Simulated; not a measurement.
# NaCd4As3, r2SCAN: a self-consistent calculation at fixed positions

Program: an electronic-structure code (development build), plane waves with its own PAW datasets. The cell is strained, with displaced atoms. It was generated, and needn't be a real material.

## Input

Lengths are in Å, energies in eV and positions fractional. Keys for the starting density, mixing and convergence are left out.

```yaml
crystal:
  lattice:
    - [2.230118, 3.891166, 0.051136]
    - [-2.364134, 3.968541, -0.022457]
    - [0.230148, -2.578172, 11.44849]
  atoms:
    - { symbol: Na, position: [0.492778, 0.516697, 0.531714] }
    - { symbol: Cd, position: [0.10801, 0.069837, 0.307972] }
    - { symbol: Cd, position: [0.904344, 0.93157, 0.708762] }
    - { symbol: Cd, position: [0.30878, 0.303036, 0.892178] }
    - { symbol: Cd, position: [0.712936, 0.754609, 0.090704] }
    - { symbol: As, position: [0.190138, 0.291584, 0.67179] }
    - { symbol: As, position: [0.836644, 0.748705, 0.327004] }
    - { symbol: As, position: [0.018082, 0.962369, 0.002292] }
kpoints:
  mp_grid: { grid: [5, 5, 2], shift: [0.5, 0.5, 0.5] }
magnetization:
  spin_polarized: false
scf:
  occupations: { method: fermi_dirac }
  lower_state_search: "off"
hamiltonian:
  pseudopotentials: { kind: paw }
  xc: r2scan
basis:
  ecutwfc: 500
```

## Result

- Free energy: -49156.7120 eV per cell, -6144.5890 eV per atom (its zero depends on the PAW datasets)
- Energy extrapolated to zero smearing: -49156.7097 eV per cell
- Valence electrons: 134
- k-points at the start of the run: 25
- Spin: not polarised

Electrons near each atom are the smooth valence density's integral over a sphere (radii in Å: Na 1.40, Cd 1.40, As 1.40). The spheres may overlap, only waves up to 11 Å⁻¹ are summed, and the values aren't ionic charges.

| Atom | Electrons |
|---|---|
| Na 1 | 8.21 |
| Cd 2 | 18.76 |
| Cd 3 | 18.73 |
| Cd 4 | 18.69 |
| Cd 5 | 18.72 |
| As 6 | 14.19 |
| As 7 | 14.14 |
| As 8 | 14.09 |

Long-wave Fourier components of the smooth valence density, as its integral over the cell times exp(-iG·r), in electrons:

| h k l | d, Å | Re | Im |
|---|---|---|---|
| 0 0 1 | 11.453 | 11.9 | 3.72 |
| 0 0 2 | 5.727 | -11.6 | 0.66 |
| 0 1 0 | 3.985 | 24.8 | 4.67 |
| 0 1 -1 | 3.939 | -17.8 | 11.4 |
| 1 1 -1 | 3.899 | 15.5 | 4.39 |
| 1 0 0 | 3.895 | 30.4 | -2.89 |
| 1 1 0 | 3.836 | -15.0 | 11.9 |
| 0 0 3 | 3.818 | 44.1 | -1.48 |
| 1 0 -1 | 3.783 | -18.9 | 5.73 |
| 0 1 1 | 3.610 | 32.0 | -2.77 |
| 1 0 1 | 3.599 | 16.5 | -1.47 |
| 1 1 -2 | 3.561 | 12.1 | -2.82 |
| 0 1 -2 | 3.510 | -32.9 | 3.60 |
| 1 1 1 | 3.422 | -36.8 | 8.02 |

This state isn't known to be the ground state.
